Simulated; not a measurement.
# YSe, PBE: a self-consistent calculation at fixed positions

Program: an electronic-structure code (development build), plane waves with its own PAW datasets. The cell is a known structure type with other elements put in, then strained and with its atoms displaced. It was generated, and needn't be a real material.

## Input

Lengths are in Å, energies in eV and positions fractional. Keys for the starting density, mixing and convergence are left out.

```yaml
crystal:
  lattice:
    - [0.005067, 2.968532, 2.968688]
    - [2.901875, 0.013284, 2.960471]
    - [2.891644, 2.950084, 0.023515]
  atoms:
    - { symbol: "Y", position: [0.011623, 0.978015, 0.97661] }
    - { symbol: Se, position: [0.443269, 0.504391, 0.579954] }
kpoints:
  mp_grid: { grid: [5, 5, 5], shift: [0.0, 0.5, 0.5] }
magnetization:
  spin_polarized: false
scf:
  occupations: { method: fermi_dirac }
  lower_state_search: "off"
hamiltonian:
  pseudopotentials: { kind: paw }
  xc: pbe
basis:
  ecutwfc: 420
```

## Result

- Free energy: -9320.7534 eV per cell, -4660.3767 eV per atom (its zero depends on the PAW datasets)
- Energy extrapolated to zero smearing: -9320.7288 eV per cell
- Valence electrons: 27
- k-points at the start of the run: 63
- Spin: not polarised

Electrons near each atom are the smooth valence density's integral over a sphere (radii in Å: Y 1.40, Se 1.40). The spheres may overlap, only waves up to 11 Å⁻¹ are summed, and the values aren't ionic charges.

| Atom | Electrons |
|---|---|
| Y 1 | 8.95 |
| Se 2 | 15.24 |

Long-wave Fourier components of the smooth valence density, as its integral over the cell times exp(-iG·r), in electrons:

| h k l | d, Å | Re | Im |
|---|---|---|---|
| 1 1 1 | 3.402 | -5.76 | 3.33 |
| 1 0 0 | 3.394 | -5.07 | -4.58 |
| 0 1 0 | 3.382 | -5.86 | 1.16 |
| 0 0 1 | 3.367 | -4.38 | 6.56 |
| 1 1 0 | 2.953 | 15.4 | 3.81 |
| 1 0 1 | 2.953 | 15.8 | -1.18 |
| 0 1 1 | 2.894 | 13.9 | -3.95 |
| 2 1 1 | 2.099 | 11.2 | 1.92 |
| 0 1 -1 | 2.077 | 10.3 | 3.68 |
| 1 2 1 | 2.072 | 10.7 | -0.59 |
| 1 -1 0 | 2.069 | 10.4 | 2.40 |
| 1 1 2 | 2.065 | 9.08 | -3.98 |
| 1 0 -1 | 2.062 | 8.16 | 5.43 |
| 2 2 1 | 1.785 | -4.66 | -0.40 |

This state isn't known to be the ground state.
